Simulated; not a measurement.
# Sc6Ir2C8, PBE: a self-consistent calculation at fixed positions

Program: an electronic-structure code (development build), plane waves with its own PAW datasets. The cell is a known structure type with other elements put in, then strained and with its atoms displaced. It was generated, and needn't be a real material.

## Input

Lengths are in Å, energies in eV and positions fractional. Keys for the starting density, mixing and convergence are left out.

```yaml
crystal:
  lattice:
    - [-0.121675, 4.635834, 0.057012]
    - [6.448613, -2.491454, 0.038304]
    - [1.659745, -0.128562, -6.361532]
  atoms:
    - { symbol: Sc, position: [0.543354, 0.01157, 0.990732] }
    - { symbol: Sc, position: [0.495583, 0.008093, 0.504095] }
    - { symbol: Sc, position: [0.173447, 0.352564, 0.943681] }
    - { symbol: Sc, position: [0.817972, 0.637708, 0.088031] }
    - { symbol: Sc, position: [0.192213, 0.382731, 0.40545] }
    - { symbol: Sc, position: [0.825349, 0.608727, 0.584704] }
    - { symbol: Ir, position: [0.983307, 0.010187, 0.735894] }
    - { symbol: Ir, position: [0.958481, 0.984954, 0.267698] }
    - { symbol: C, position: [0.831153, 0.248642, 0.67079] }
    - { symbol: C, position: [0.547648, 0.727972, 0.329288] }
    - { symbol: C, position: [0.189306, 0.75228, 0.308325] }
    - { symbol: C, position: [0.47403, 0.220872, 0.703522] }
    - { symbol: C, position: [0.551258, 0.717372, 0.799391] }
    - { symbol: C, position: [0.774435, 0.273917, 0.169208] }
    - { symbol: C, position: [0.426586, 0.241976, 0.172831] }
    - { symbol: C, position: [0.215127, 0.769946, 0.795754] }
kpoints:
  mp_grid: { grid: [4, 3, 3], shift: [0.5, 0.0, 0.0] }
magnetization:
  spin_polarized: false
scf:
  occupations: { method: fermi_dirac }
  lower_state_search: "off"
hamiltonian:
  pseudopotentials: { kind: paw }
  xc: pbe
basis:
  ecutwfc: 420
```

## Result

- Free energy: -38696.1920 eV per cell, -2418.5120 eV per atom (its zero depends on the PAW datasets)
- Energy extrapolated to zero smearing: -38696.1111 eV per cell
- Valence electrons: 132
- k-points at the start of the run: 18
- Spin: not polarised

Electrons near each atom are the smooth valence density's integral over a sphere (radii in Å: Sc 1.40, Ir 1.40, C 1.06). The spheres may overlap, only waves up to 11 Å⁻¹ are summed, and the values aren't ionic charges.

| Atom | Electrons |
|---|---|
| Sc 1 | 10.08 |
| Sc 2 | 10.11 |
| Sc 3 | 10.00 |
| Sc 4 | 9.88 |
| Sc 5 | 9.86 |
| Sc 6 | 9.89 |
| Ir 7 | 16.43 |
| Ir 8 | 16.37 |
| C 9 | 4.09 |
| C 10 | 3.90 |
| C 11 | 3.82 |
| C 12 | 3.94 |
| C 13 | 3.74 |
| C 14 | 3.95 |
| C 15 | 4.03 |
| C 16 | 3.77 |

Long-wave Fourier components of the smooth valence density, as its integral over the cell times exp(-iG·r), in electrons:

| h k l | d, Å | Re | Im |
|---|---|---|---|
| 0 0 1 | 6.377 | -2.25 | -0.70 |
| 0 1 0 | 6.193 | 22.0 | -1.48 |
| 0 1 1 | 5.100 | 0.50 | 0.61 |
| 1 -1 0 | 4.403 | 13.7 | 3.77 |
| 1 0 0 | 4.274 | 15.3 | 6.35 |
| 0 1 -1 | 3.988 | -3.23 | -5.10 |
| 1 -1 -1 | 3.826 | -0.31 | 3.87 |
| 1 0 1 | 3.651 | -1.87 | 0.44 |
| 1 0 -1 | 3.457 | -1.70 | 1.77 |
| 1 -1 1 | 3.449 | 0.97 | -1.06 |
| 0 0 2 | 3.188 | -6.71 | -1.53 |
| 0 1 2 | 3.162 | -14.8 | -2.06 |
| 1 -2 0 | 3.153 | -11.1 | 2.15 |
| 0 2 0 | 3.096 | 13.5 | -2.54 |

This state isn't known to be the ground state.
